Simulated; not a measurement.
# Te4Ti4, a composed functional: a self-consistent calculation at fixed positions

Program: an electronic-structure code (development build), plane waves with its own PAW datasets. The cell is disordered. It was generated, and needn't be a real material.

## Input

Lengths are in Å, energies in eV and positions fractional. Keys for the starting density, mixing and convergence are left out.

```yaml
crystal:
  lattice:
    - [5.372861, 0.057805, 0.662025]
    - [-1.499206, 5.409218, 0.302826]
    - [0.312357, 0.725709, 5.843139]
  atoms:
    - { symbol: Te, position: [0.726571, 0.32053, 0.492021] }
    - { symbol: Te, position: [0.719894, 0.986362, 0.870161] }
    - { symbol: Te, position: [0.248787, 0.804432, 0.795722] }
    - { symbol: Te, position: [0.08724, 0.739913, 0.258804] }
    - { symbol: Ti, position: [0.203561, 0.294375, 0.621341] }
    - { symbol: Ti, position: [0.73808, 0.490753, 0.908635] }
    - { symbol: Ti, position: [0.575661, 0.760675, 0.346764] }
    - { symbol: Ti, position: [0.068667, 0.231594, 0.13099] }
kpoints:
  mp_grid: { grid: [4, 4, 3], shift: [0.0, 0.0, 0.5] }
magnetization:
  spin_polarized: false
scf:
  occupations: { method: fermi_dirac }
  lower_state_search: "off"
hamiltonian:
  pseudopotentials: { kind: paw }
  xc: { exchange: r2scan, correlation: pbesol }
basis:
  ecutwfc: 500
```

## Result

- Free energy: -38045.0019 eV per cell, -4755.6252 eV per atom (its zero depends on the PAW datasets)
- Energy extrapolated to zero smearing: -38044.8701 eV per cell
- Valence electrons: 112
- k-points at the start of the run: 26
- Spin: not polarised

Electrons near each atom are the smooth valence density's integral over a sphere (radii in Å: Te 1.40, Ti 1.40). The spheres may overlap, only waves up to 11 Å⁻¹ are summed, and the values aren't ionic charges.

| Atom | Electrons |
|---|---|
| Te 1 | 14.50 |
| Te 2 | 14.53 |
| Te 3 | 14.40 |
| Te 4 | 14.44 |
| Ti 5 | 10.86 |
| Ti 6 | 10.79 |
| Ti 7 | 10.85 |
| Ti 8 | 10.81 |

Long-wave Fourier components of the smooth valence density, as its integral over the cell times exp(-iG·r), in electrons:

| h k l | d, Å | Re | Im |
|---|---|---|---|
| 0 0 1 | 5.675 | 1.23 | 5.36 |
| 0 1 0 | 5.324 | 0.15 | 4.57 |
| 1 0 0 | 5.112 | 9.11 | 6.56 |
| 0 1 1 | 4.369 | 16.2 | 14.2 |
| 1 -1 0 | 4.355 | -13.1 | 3.42 |
| 1 0 1 | 4.308 | 6.63 | -7.33 |
| 0 1 -1 | 3.529 | 1.74 | 2.63 |
| 1 -1 1 | 3.486 | 1.22 | -1.75 |
| 1 0 -1 | 3.435 | 7.43 | 10.4 |
| 1 -1 -1 | 3.425 | 2.17 | 7.78 |
| 1 1 0 | 3.255 | 7.97 | -9.47 |
| 1 1 1 | 3.227 | -3.80 | 2.56 |
| 0 0 2 | 2.837 | -7.96 | 14.8 |
| 0 1 2 | 2.757 | -33.7 | -20.7 |

This state isn't known to be the ground state.
